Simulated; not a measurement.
# P4Fe4Mn2, r2SCAN: a self-consistent calculation at fixed positions

Program: an electronic-structure code (development build), plane waves with its own PAW datasets. The cell is a known structure type with other elements put in, at an estimated volume. It was generated, and needn't be a real material.

## Input

Lengths are in Å, energies in eV and positions fractional. Keys for the starting density, mixing and convergence are left out.

```yaml
crystal:
  lattice:
    - [0.0, 0.0, 5.317163]
    - [5.827142, 0.0, 0.0]
    - [2.913571, 5.537191, -2.658581]
  atoms:
    - { symbol: P, position: [0.8948, 0.2984, 0.7896] }
    - { symbol: P, position: [0.1052, 0.7016, 0.2104] }
    - { symbol: P, position: [0.6052, 0.088, 0.2104] }
    - { symbol: P, position: [0.3948, 0.912, 0.7896] }
    - { symbol: Fe, position: [0.1451, 0.1845, 0.2902] }
    - { symbol: Fe, position: [0.8549, 0.8155, 0.7098] }
    - { symbol: Fe, position: [0.3549, 0.4747, 0.7098] }
    - { symbol: Fe, position: [0.6451, 0.5253, 0.2902] }
    - { symbol: Mn, position: [0.25, 0.0, 0.0] }
    - { symbol: Mn, position: [0.75, 0.0, 0.0] }
kpoints:
  mp_grid: { grid: [4, 4, 3], shift: [0.0, 0.0, 0.5] }
magnetization:
  spin_polarized: false
scf:
  occupations: { method: fermi_dirac, width: 0.1002 }
  lower_state_search: "off"
hamiltonian:
  pseudopotentials: { kind: paw }
  xc: r2scan
basis:
  ecutwfc: 500
```

## Result

- Free energy: -28776.5721 eV per cell, -2877.6572 eV per atom (its zero depends on the PAW datasets)
- Energy extrapolated to zero smearing: -28776.1883 eV per cell
- Valence electrons: 114
- k-points at the start of the run: 26
- Spin: not polarised

Electrons near each atom are the smooth valence density's integral over a sphere (radii in Å: P 1.39, Fe 1.40, Mn 1.40). The spheres may overlap, only waves up to 11 Å⁻¹ are summed, and the values aren't ionic charges.

| Atom | Electrons |
|---|---|
| P 1 | 4.89 |
| P 2 | 4.89 |
| P 3 | 4.89 |
| P 4 | 4.89 |
| Fe 5 | 15.04 |
| Fe 6 | 15.04 |
| Fe 7 | 15.04 |
| Fe 8 | 15.04 |
| Mn 9 | 15.79 |
| Mn 10 | 15.79 |

Long-wave Fourier components of the smooth valence density, as its integral over the cell times exp(-iG·r), in electrons:

| h k l | d, Å | Re | Im |
|---|---|---|---|
| 0 0 1 | 5.537 | 16.1 | 0.00 |
| 0 1 0 | 5.157 | 13.6 | 0.00 |
| 0 1 1 | 5.157 | 13.6 | 0.00 |
| 1 1 1 | 3.204 | -32.9 | 0.00 |
| 1 -1 0 | 3.204 | 32.9 | 0.00 |
| 1 1 -1 | 3.204 | 32.9 | 0.00 |
| 1 -1 -2 | 3.204 | -32.9 | 0.00 |
| 0 1 2 | 3.118 | 40.8 | 0.00 |
| 0 1 -1 | 3.118 | 40.8 | 0.00 |
| 0 2 1 | 2.914 | -8.54 | 0.00 |
| 0 0 2 | 2.769 | -23.2 | 0.00 |
| 2 0 -1 | 2.659 | 27.9 | 0.00 |
| 0 2 0 | 2.578 | 23.6 | 0.00 |
| 0 2 2 | 2.578 | 23.6 | 0.00 |

This state isn't known to be the ground state.
